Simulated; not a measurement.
# Tl2Sn2, a composed functional: a self-consistent calculation at fixed positions

Program: an electronic-structure code (development build), plane waves with its own PAW datasets. The cell matches entry 1539744 of the Crystallography Open Database, at 1.036 times its volume per atom.

## Input

Lengths are in Å, energies in eV and positions fractional. Keys for the starting density, mixing and convergence are left out.

```yaml
crystal:
  lattice:
    - [5.173146, 0.0, 0.0]
    - [0.0, 5.173146, 0.0]
    - [0.0, 0.0, 4.42733]
  atoms:
    - { symbol: Tl, position: [0.5, 0.5, 0.0] }
    - { symbol: Sn, position: [0.0, 0.5, 0.5] }
    - { symbol: Sn, position: [0.5, 0.0, 0.5] }
    - { symbol: Tl, position: [0.0, 0.0, 0.0] }
kpoints:
  mp_grid: { grid: [4, 4, 4], shift: [0.5, 0.5, 0.5] }
magnetization:
  spin_polarized: false
scf:
  occupations: { method: fermi_dirac }
  lower_state_search: "off"
hamiltonian:
  pseudopotentials: { kind: paw }
  xc: { exchange: b88, correlation: pbe }
basis:
  ecutwfc: 420
```

## Result

- Free energy: -35062.2044 eV per cell, -8765.5511 eV per atom (its zero depends on the PAW datasets)
- Energy extrapolated to zero smearing: -35062.1630 eV per cell
- Valence electrons: 54
- k-points at the start of the run: 6
- Spin: not polarised

Electrons near each atom are the smooth valence density's integral over a sphere (radii in Å: Tl 1.40, Sn 1.40). The spheres may overlap, only waves up to 11 Å⁻¹ are summed, and the values aren't ionic charges.

| Atom | Electrons |
|---|---|
| Tl 1 | 11.24 |
| Sn 2 | 12.07 |
| Sn 3 | 12.07 |
| Tl 4 | 11.24 |

Long-wave Fourier components of the smooth valence density, as its integral over the cell times exp(-iG·r), in electrons:

| h k l | d, Å | Re | Im |
|---|---|---|---|
| 0 0 1 | 4.427 | -2.16 | 0.00 |
| 1 1 0 | 3.658 | -2.27 | 0.00 |
| 1 -1 0 | 3.658 | -2.27 | 0.00 |
| 1 1 1 | 2.820 | 28.2 | 0.00 |
| 1 1 -1 | 2.820 | 28.2 | 0.00 |
| 1 -1 1 | 2.820 | 28.2 | 0.00 |
| 1 -1 -1 | 2.820 | 28.2 | 0.00 |
| 0 2 0 | 2.587 | 25.6 | 0.00 |
| 2 0 0 | 2.587 | 25.6 | 0.00 |
| 0 2 1 | 2.233 | -2.71 | 0.00 |
| 0 2 -1 | 2.233 | -2.71 | 0.00 |
| 2 0 1 | 2.233 | -2.71 | 0.00 |
| 2 0 -1 | 2.233 | -2.71 | 0.00 |
| 0 0 2 | 2.214 | 21.0 | 0.00 |

This state isn't known to be the ground state.
